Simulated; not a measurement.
# O4ClBi2Dy, a composed functional: a self-consistent calculation at fixed positions

Program: an electronic-structure code (development build), plane waves with its own PAW datasets. The cell matches entry 1526497 of the Crystallography Open Database, at 0.984 times its volume per atom.

## Input

Lengths are in Å, energies in eV and positions fractional. Keys for the starting density, mixing and convergence are left out.

```yaml
crystal:
  lattice:
    - [3.834239, 0.0, 0.0]
    - [0.0, 3.834239, 0.0]
    - [0.0, 0.0, 8.84419]
  atoms:
    - { symbol: O, position: [0.5, 0.0, 0.842] }
    - { symbol: O, position: [0.0, 0.5, 0.842] }
    - { symbol: O, position: [0.5, 0.0, 0.158] }
    - { symbol: O, position: [0.0, 0.5, 0.158] }
    - { symbol: Cl, position: [0.0, 0.0, 0.5] }
    - { symbol: Bi, position: [0.5, 0.5, 0.7187] }
    - { symbol: Bi, position: [0.5, 0.5, 0.2813] }
    - { symbol: Dy, position: [0.0, 0.0, 0.0] }
kpoints:
  mp_grid: { grid: [5, 5, 2], shift: [0.0, 0.0, 0.5] }
magnetization:
  spin_polarized: false
scf:
  occupations: { method: fermi_dirac, width: 0.0154 }
  lower_state_search: "off"
hamiltonian:
  pseudopotentials: { kind: paw }
  xc:
    exchange: { pbe: { weight: 1.0, kappa: 0.553, mu: 0.1429 } }
    correlation: pbesol
basis:
  ecutwfc: 420
```

## Result

- Free energy: -38373.1757 eV per cell, -4796.6470 eV per atom (its zero depends on the PAW datasets)
- Energy extrapolated to zero smearing: -38373.1594 eV per cell
- Valence electrons: 81
- k-points at the start of the run: 6
- Spin: not polarised

Electrons near each atom are the smooth valence density's integral over a sphere (radii in Å: O 0.95, Cl 1.28, Bi 1.40, Dy 1.40). The spheres may overlap, only waves up to 11 Å⁻¹ are summed, and the values aren't ionic charges.

| Atom | Electrons |
|---|---|
| O 1 | 5.68 |
| O 2 | 5.68 |
| O 3 | 5.68 |
| O 4 | 5.68 |
| Cl 5 | 6.17 |
| Bi 6 | 12.80 |
| Bi 7 | 12.80 |
| Dy 8 | 17.97 |

Long-wave Fourier components of the smooth valence density, as its integral over the cell times exp(-iG·r), in electrons:

| h k l | d, Å | Re | Im |
|---|---|---|---|
| 0 0 1 | 8.844 | 19.6 | 0.00 |
| 0 0 2 | 4.422 | -7.45 | 0.00 |
| 0 1 1 | 3.518 | 13.4 | 0.00 |
| 0 1 -1 | 3.518 | 13.4 | 0.00 |
| 1 0 1 | 3.518 | 13.4 | 0.00 |
| 1 0 -1 | 3.518 | 13.4 | 0.00 |
| 0 0 3 | 2.948 | 0.10 | 0.00 |
| 0 1 2 | 2.897 | 29.6 | 0.00 |
| 0 1 -2 | 2.897 | 29.6 | 0.00 |
| 1 0 2 | 2.897 | 29.6 | 0.00 |
| 1 0 -2 | 2.897 | 29.6 | 0.00 |
| 1 1 0 | 2.711 | 11.9 | 0.00 |
| 1 -1 0 | 2.711 | 11.9 | 0.00 |
| 1 1 1 | 2.592 | -3.03 | 0.00 |

This state isn't known to be the ground state.
